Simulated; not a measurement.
# F6TiK2, LC-ωPBE: a self-consistent calculation at fixed positions

Program: an electronic-structure code (development build), plane waves with its own PAW datasets. The cell is strained, with displaced atoms. It was generated, and needn't be a real material.

## Input

Lengths are in Å, energies in eV and positions fractional. Keys for the starting density, mixing and convergence are left out.

```yaml
crystal:
  lattice:
    - [5.867829, -0.037524, 0.021143]
    - [-2.966411, 5.068606, -0.021451]
    - [0.017225, -0.010234, 4.73013]
  atoms:
    - { symbol: F, position: [0.17344, 0.860777, 0.254941] }
    - { symbol: F, position: [0.167912, 0.333444, 0.25437] }
    - { symbol: F, position: [0.655197, 0.865139, 0.236413] }
    - { symbol: F, position: [0.81578, 0.164064, 0.793353] }
    - { symbol: F, position: [0.28982, 0.128752, 0.765259] }
    - { symbol: F, position: [0.834305, 0.704303, 0.761004] }
    - { symbol: Ti, position: [0.986872, 0.979954, 0.980229] }
    - { symbol: K, position: [0.329926, 0.65709, 0.72498] }
    - { symbol: K, position: [0.740875, 0.382968, 0.333661] }
kpoints:
  mp_grid: { grid: [2, 2, 2], shift: [0, 0, 0] }
magnetization:
  spin_polarized: false
scf:
  occupations: { method: fermi_dirac }
hamiltonian:
  pseudopotentials: { kind: paw }
  xc: lc_wpbe
basis:
  ecutwfc: 420
```

## Result

The hybrid ran on the mesh above. Its free energy and density were then corrected to a 4×4×4 mesh, by adding the change that a PBE run showed between the two meshes.

- Free energy: -10447.8350 eV per cell, -1160.8706 eV per atom (its zero depends on the PAW datasets)
- Valence electrons: 72
- k-points at the start of the run: 8
- Spin: not polarised

Electrons near each atom are the smooth valence density's integral over a sphere (radii in Å: F 0.96, Ti 1.40, K 1.40). The spheres may overlap, only waves up to 11 Å⁻¹ are summed, and the values aren't ionic charges.

| Atom | Electrons |
|---|---|
| F 1 | 6.69 |
| F 2 | 6.69 |
| F 3 | 6.69 |
| F 4 | 6.70 |
| F 5 | 6.73 |
| F 6 | 6.78 |
| Ti 7 | 11.69 |
| K 8 | 7.80 |
| K 9 | 7.82 |

Long-wave Fourier components of the smooth valence density, as its integral over the cell times exp(-iG·r), in electrons:

| h k l | d, Å | Re | Im |
|---|---|---|---|
| 1 -1 0 | 5.102 | 8.18 | 1.52 |
| 0 1 0 | 5.050 | 11.5 | 2.39 |
| 1 0 0 | 5.045 | 12.4 | 0.75 |
| 0 0 1 | 4.730 | 7.44 | 1.42 |
| 1 -1 1 | 3.483 | 10.8 | 5.17 |
| 0 1 -1 | 3.459 | 12.3 | -1.00 |
| 1 0 1 | 3.458 | 7.99 | 0.50 |
| 1 -1 -1 | 3.454 | 8.28 | -0.85 |
| 0 1 1 | 3.445 | 10.7 | 3.26 |
| 1 0 -1 | 3.444 | 8.72 | 0.54 |
| 1 -2 0 | 2.936 | 5.79 | -3.97 |
| 2 -1 0 | 2.934 | 5.44 | -6.68 |
| 1 1 0 | 2.904 | 4.94 | -2.71 |
| 2 -2 0 | 2.551 | -11.8 | -3.74 |

This state isn't known to be the ground state.
